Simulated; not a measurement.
# ZnCd, PBE: a self-consistent calculation at fixed positions

Program: an electronic-structure code (development build), plane waves with its own PAW datasets. The cell is a known structure type with other elements put in, at an estimated volume. It was generated, and needn't be a real material.

## Input

Lengths are in Å, energies in eV and positions fractional. Keys for the starting density, mixing and convergence are left out.

```yaml
crystal:
  lattice:
    - [3.452161, 0.0, 0.0]
    - [0.0, 3.452161, 0.0]
    - [0.0, 0.0, 3.452161]
  atoms:
    - { symbol: Zn, position: [0.5, 0.5, 0.5] }
    - { symbol: Cd, position: [0.0, 0.0, 0.0] }
kpoints:
  mp_grid: { grid: [5, 5, 5], shift: [0.0, 0.0, 0.0] }
magnetization:
  spin_polarized: false
scf:
  occupations: { method: methfessel_paxton, width: 0.1045 }
  lower_state_search: "off"
hamiltonian:
  pseudopotentials: { kind: paw }
  xc: pbe
basis:
  ecutwfc: 420
```

## Result

- Free energy: -11573.3036 eV per cell, -5786.6518 eV per atom (its zero depends on the PAW datasets)
- Energy extrapolated to zero smearing: -11573.3036 eV per cell
- Valence electrons: 32
- k-points at the start of the run: 10
- Spin: not polarised

Electrons near each atom are the smooth valence density's integral over a sphere (radii in Å: Zn 1.40, Cd 1.40). The spheres may overlap, only waves up to 11 Å⁻¹ are summed, and the values aren't ionic charges.

| Atom | Electrons |
|---|---|
| Zn 1 | 11.03 |
| Cd 2 | 18.67 |

Long-wave Fourier components of the smooth valence density, as its integral over the cell times exp(-iG·r), in electrons:

| h k l | d, Å | Re | Im |
|---|---|---|---|
| 0 0 1 | 3.452 | 5.60 | 0.00 |
| 0 1 0 | 3.452 | 5.60 | 0.00 |
| 1 0 0 | 3.452 | 5.60 | 0.00 |
| 0 1 1 | 2.441 | 18.8 | 0.00 |
| 0 1 -1 | 2.441 | 18.8 | 0.00 |
| 1 0 1 | 2.441 | 18.8 | 0.00 |
| 1 0 -1 | 2.441 | 18.8 | 0.00 |
| 1 1 0 | 2.441 | 18.8 | 0.00 |
| 1 -1 0 | 2.441 | 18.8 | 0.00 |
| 1 1 1 | 1.993 | 2.84 | 0.00 |
| 1 1 -1 | 1.993 | 2.84 | 0.00 |
| 1 -1 1 | 1.993 | 2.84 | 0.00 |
| 1 -1 -1 | 1.993 | 2.84 | 0.00 |
| 0 0 2 | 1.726 | 13.2 | 0.00 |

This state isn't known to be the ground state.
